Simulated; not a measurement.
# H4Tm2, PBE: a self-consistent calculation at fixed positions

Program: an electronic-structure code (development build), plane waves with its own PAW datasets. The cell is a known structure type with other elements put in, at an estimated volume. It was generated, and needn't be a real material.

## Input

Lengths are in Å, energies in eV and positions fractional. Keys for the starting density, mixing and convergence are left out.

```yaml
crystal:
  lattice:
    - [0.0, 3.384118, 3.384118]
    - [3.384118, 0.0, 3.384118]
    - [3.384118, 3.384118, 0.0]
  atoms:
    - { symbol: H, position: [0.625, 0.625, 0.625] }
    - { symbol: H, position: [0.125, 0.625, 0.625] }
    - { symbol: H, position: [0.625, 0.625, 0.125] }
    - { symbol: H, position: [0.625, 0.125, 0.625] }
    - { symbol: Tm, position: [0.0, 0.0, 0.0] }
    - { symbol: Tm, position: [0.25, 0.25, 0.25] }
kpoints:
  mp_grid: { grid: [5, 5, 5], shift: [0.0, 0.0, 0.0] }
magnetization:
  spin_polarized: false
scf:
  occupations: { method: fermi_dirac, width: 0.0201 }
  lower_state_search: "off"
hamiltonian:
  pseudopotentials: { kind: paw }
  xc: pbe
basis:
  ecutwfc: 420
```

## Result

- Free energy: -25883.6370 eV per cell, -4313.9395 eV per atom (its zero depends on the PAW datasets)
- Energy extrapolated to zero smearing: -25883.6134 eV per cell
- Valence electrons: 50
- k-points at the start of the run: 10
- Spin: not polarised

Electrons near each atom are the smooth valence density's integral over a sphere (radii in Å: H 0.66, Tm 1.40). The spheres may overlap, only waves up to 11 Å⁻¹ are summed, and the values aren't ionic charges.

| Atom | Electrons |
|---|---|
| H 1 | 0.54 |
| H 2 | 0.54 |
| H 3 | 0.54 |
| H 4 | 0.54 |
| Tm 5 | 20.97 |
| Tm 6 | 20.97 |

Long-wave Fourier components of the smooth valence density, as its integral over the cell times exp(-iG·r), in electrons:

| h k l | d, Å | Re | Im |
|---|---|---|---|
| 0 0 1 | 3.908 | 16.7 | -16.7 |
| 0 1 0 | 3.908 | 16.7 | -16.7 |
| 1 0 0 | 3.908 | 16.7 | -16.7 |
| 1 1 1 | 3.908 | 16.7 | 16.7 |
| 0 1 -1 | 2.393 | 27.3 | 0.00 |
| 1 0 -1 | 2.393 | 27.3 | 0.00 |
| 1 1 2 | 2.393 | 27.3 | 0.00 |
| 1 -1 0 | 2.393 | 27.3 | 0.00 |
| 1 2 1 | 2.393 | 27.3 | 0.00 |
| 2 1 1 | 2.393 | 27.3 | 0.00 |
| 0 1 2 | 2.041 | 12.5 | 12.5 |
| 0 2 1 | 2.041 | 12.5 | 12.5 |
| 1 0 2 | 2.041 | 12.5 | 12.5 |
| 1 1 -1 | 2.041 | 12.5 | -12.5 |

This state isn't known to be the ground state.
